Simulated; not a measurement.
# Ga2O4Cu2, a composed functional: a self-consistent calculation at fixed positions

Program: an electronic-structure code (development build), plane waves with its own PAW datasets. The cell is strained, with displaced atoms. It was generated, and needn't be a real material.

## Input

Lengths are in Å, energies in eV and positions fractional. Keys for the starting density, mixing and convergence are left out.

```yaml
crystal:
  lattice:
    - [0.791099, -3.133753, -0.015135]
    - [0.706533, 0.166706, -5.251532]
    - [4.91435, 1.357715, 2.654689]
  atoms:
    - { symbol: Ga, position: [0.993844, 0.508347, 0.513161] }
    - { symbol: Ga, position: [0.499472, 0.007651, 0.509963] }
    - { symbol: O, position: [0.997766, 0.113177, 0.326725] }
    - { symbol: O, position: [0.48886, 0.613334, 0.336564] }
    - { symbol: O, position: [0.005854, 0.88005, 0.661164] }
    - { symbol: O, position: [0.505283, 0.395097, 0.669423] }
    - { symbol: Cu, position: [0.012567, 0.002134, 0.012685] }
    - { symbol: Cu, position: [0.496646, 0.505275, 0.990342] }
kpoints:
  mp_grid: { grid: [4, 2, 2], shift: [0, 0, 0] }
magnetization:
  spin_polarized: false
scf:
  occupations: { method: cold, width: 0.063 }
hamiltonian:
  pseudopotentials: { kind: paw }
  xc:
    exchange: hjs_pbesol
    correlation: pbesol
    exx: { coeff: 0.257, omega: 0.21 }
basis:
  ecutwfc: 420
```

## Result

The hybrid ran on the mesh above. Its free energy and density were then corrected to a 6×4×4 mesh, by adding the change that a PBEsol run showed between the two meshes.

- Free energy: -22958.8644 eV per cell, -2869.8581 eV per atom (its zero depends on the PAW datasets)
- Valence electrons: 88
- k-points at the start of the run: 12
- Spin: not polarised

Electrons near each atom are the smooth valence density's integral over a sphere (radii in Å: Ga 1.40, O 0.95, Cu 1.40). The spheres may overlap, only waves up to 11 Å⁻¹ are summed, and the values aren't ionic charges.

| Atom | Electrons |
|---|---|
| Ga 1 | 12.75 |
| Ga 2 | 12.55 |
| O 3 | 5.83 |
| O 4 | 5.76 |
| O 5 | 5.79 |
| O 6 | 5.85 |
| Cu 7 | 19.30 |
| Cu 8 | 19.24 |

Long-wave Fourier components of the smooth valence density, as the integral over the cell of the density times exp(-iG·r), in electrons:

| h k l | d, Å | Re | Im |
|---|---|---|---|
| 0 0 1 | 5.413 | 1.10 | 1.12 |
| 0 1 0 | 4.993 | -0.33 | 0.80 |
| 0 1 -1 | 4.500 | 0.58 | 2.78 |
| 1 0 0 | 3.231 | -0.04 | -1.45 |
| 0 1 1 | 3.176 | -0.21 | -2.95 |
| 0 1 -2 | 2.807 | -0.11 | 4.49 |
| 1 0 -1 | 2.800 | 0.28 | 0.49 |
| 1 0 1 | 2.749 | -0.30 | -3.59 |
| 1 -1 0 | 2.714 | 23.1 | -1.30 |
| 1 1 0 | 2.712 | 23.8 | -0.93 |
| 0 0 2 | 2.706 | 36.2 | -3.12 |
| 1 1 -1 | 2.646 | 46.5 | -0.48 |
| 0 2 -1 | 2.628 | 23.2 | -0.72 |
| 1 -1 1 | 2.604 | 47.2 | -0.36 |

This state isn't known to be the ground state.
